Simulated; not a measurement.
# YAuGe, a composed functional: a self-consistent calculation at fixed positions

Program: an electronic-structure code (development build), plane waves with its own PAW datasets. The cell is a known structure type with other elements put in, then strained and with its atoms displaced. It was generated, and needn't be a real material.

## Input

Lengths are in Å, energies in eV and positions fractional. Keys for the starting density, mixing and convergence are left out.

```yaml
crystal:
  lattice:
    - [-0.040689, 3.137746, 3.221803]
    - [3.15792, -0.082362, 3.263477]
    - [3.116804, 3.138303, -0.041247]
  atoms:
    - { symbol: "Y", position: [0.99194, 0.981286, 0.990812] }
    - { symbol: Au, position: [0.251378, 0.265774, 0.269067] }
    - { symbol: Ge, position: [0.489515, 0.492403, 0.522802] }
kpoints:
  mp_grid: { grid: [5, 5, 5], shift: [0.5, 0.0, 0.5] }
magnetization:
  spin_polarized: false
scf:
  occupations: { method: fermi_dirac }
  lower_state_search: "off"
hamiltonian:
  pseudopotentials: { kind: paw }
  xc: { exchange: { slater: 0.33, rpbe: 0.67 }, correlation: vwn5 }
basis:
  ecutwfc: 420
```

## Result

- Free energy: -21275.8622 eV per cell, -7091.9541 eV per atom (its zero depends on the PAW datasets)
- Energy extrapolated to zero smearing: -21275.8603 eV per cell
- Valence electrons: 44
- k-points at the start of the run: 63
- Spin: not polarised

Electrons near each atom are the smooth valence density's integral over a sphere (radii in Å: Y 1.40, Au 1.40, Ge 1.40). The spheres may overlap, only waves up to 11 Å⁻¹ are summed, and the values aren't ionic charges.

| Atom | Electrons |
|---|---|
| Y 1 | 9.06 |
| Au 2 | 18.17 |
| Ge 3 | 12.97 |

Long-wave Fourier components of the smooth valence density, as the integral over the cell of the density times exp(-iG·r), in electrons:

| h k l | d, Å | Re | Im |
|---|---|---|---|
| 0 1 0 | 3.758 | -5.71 | -13.5 |
| 1 0 0 | 3.694 | -4.41 | -14.1 |
| 0 0 1 | 3.692 | -5.87 | -11.7 |
| 1 1 1 | 3.630 | -1.39 | 15.0 |
| 1 1 0 | 3.262 | 3.32 | 3.46 |
| 1 0 1 | 3.178 | 3.37 | 1.41 |
| 0 1 1 | 3.157 | 3.48 | 2.67 |
| 0 1 -1 | 2.306 | 20.3 | 1.94 |
| 1 0 -1 | 2.269 | 19.9 | 2.59 |
| 1 -1 0 | 2.269 | 20.0 | 0.68 |
| 1 2 1 | 2.268 | 19.5 | -1.39 |
| 2 1 1 | 2.248 | 19.6 | -0.72 |
| 1 1 2 | 2.211 | 18.8 | -3.20 |
| 1 2 0 | 1.975 | -3.00 | 6.27 |

This state isn't known to be the ground state.
